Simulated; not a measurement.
# Ge4Ca2Be4, PBE: a self-consistent calculation at fixed positions

Program: an electronic-structure code (development build), plane waves with its own PAW datasets. The cell matches entry 7222659 of the Crystallography Open Database, at 1.035 times its volume per atom.

## Input

Lengths are in Å, energies in eV and positions fractional. Keys for the starting density, mixing and convergence are left out.

```yaml
crystal:
  lattice:
    - [4.066686, 0.0, 0.0]
    - [0.0, 4.066686, 0.0]
    - [0.0, 0.0, 10.035205]
  atoms:
    - { symbol: Ge, position: [0.25, 0.25, 0.368] }
    - { symbol: Ge, position: [0.75, 0.75, 0.632] }
    - { symbol: Ca, position: [0.25, 0.25, 0.749] }
    - { symbol: Ca, position: [0.75, 0.75, 0.251] }
    - { symbol: Be, position: [0.25, 0.25, 0.108] }
    - { symbol: Be, position: [0.75, 0.75, 0.892] }
    - { symbol: Ge, position: [0.75, 0.25, 0.0] }
    - { symbol: Ge, position: [0.25, 0.75, 0.0] }
    - { symbol: Be, position: [0.75, 0.25, 0.5] }
    - { symbol: Be, position: [0.25, 0.75, 0.5] }
kpoints:
  mp_grid: { grid: [5, 5, 2], shift: [0.0, 0.0, 0.0] }
magnetization:
  spin_polarized: false
scf:
  occupations: { method: fermi_dirac }
  lower_state_search: "off"
hamiltonian:
  pseudopotentials: { kind: paw }
  xc: pbe
basis:
  ecutwfc: 420
```

## Result

- Free energy: -21186.7976 eV per cell, -2118.6798 eV per atom (its zero depends on the PAW datasets)
- Energy extrapolated to zero smearing: -21186.7623 eV per cell
- Valence electrons: 84
- k-points at the start of the run: 12
- Spin: not polarised

Electrons near each atom are the smooth valence density's integral over a sphere (radii in Å: Ge 1.40, Ca 1.40, Be 1.31). The spheres may overlap, only waves up to 11 Å⁻¹ are summed, and the values aren't ionic charges.

| Atom | Electrons |
|---|---|
| Ge 1 | 13.09 |
| Ge 2 | 13.09 |
| Ca 3 | 8.53 |
| Ca 4 | 8.53 |
| Be 5 | 2.06 |
| Be 6 | 2.06 |
| Ge 7 | 13.20 |
| Ge 8 | 13.20 |
| Be 9 | 1.81 |
| Be 10 | 1.81 |

Long-wave Fourier components of the smooth valence density, as its integral over the cell times exp(-iG·r), in electrons:

| h k l | d, Å | Re | Im |
|---|---|---|---|
| 0 0 1 | 10.035 | 7.80 | 0.00 |
| 0 0 2 | 5.018 | 9.50 | 0.00 |
| 0 1 1 | 3.769 | -4.06 | 0.00 |
| 0 1 -1 | 3.769 | 4.06 | 0.00 |
| 1 0 1 | 3.769 | -4.06 | 0.00 |
| 1 0 -1 | 3.769 | 4.06 | 0.00 |
| 0 0 3 | 3.345 | 35.0 | 0.00 |
| 0 1 2 | 3.159 | 18.5 | 0.00 |
| 0 1 -2 | 3.159 | -18.5 | 0.00 |
| 1 0 2 | 3.159 | 18.5 | 0.00 |
| 1 0 -2 | 3.159 | -18.5 | 0.00 |
| 1 1 0 | 2.876 | -10.7 | 0.00 |
| 1 -1 0 | 2.876 | 10.7 | 0.00 |
| 1 1 1 | 2.764 | 29.5 | 0.00 |

This state isn't known to be the ground state.
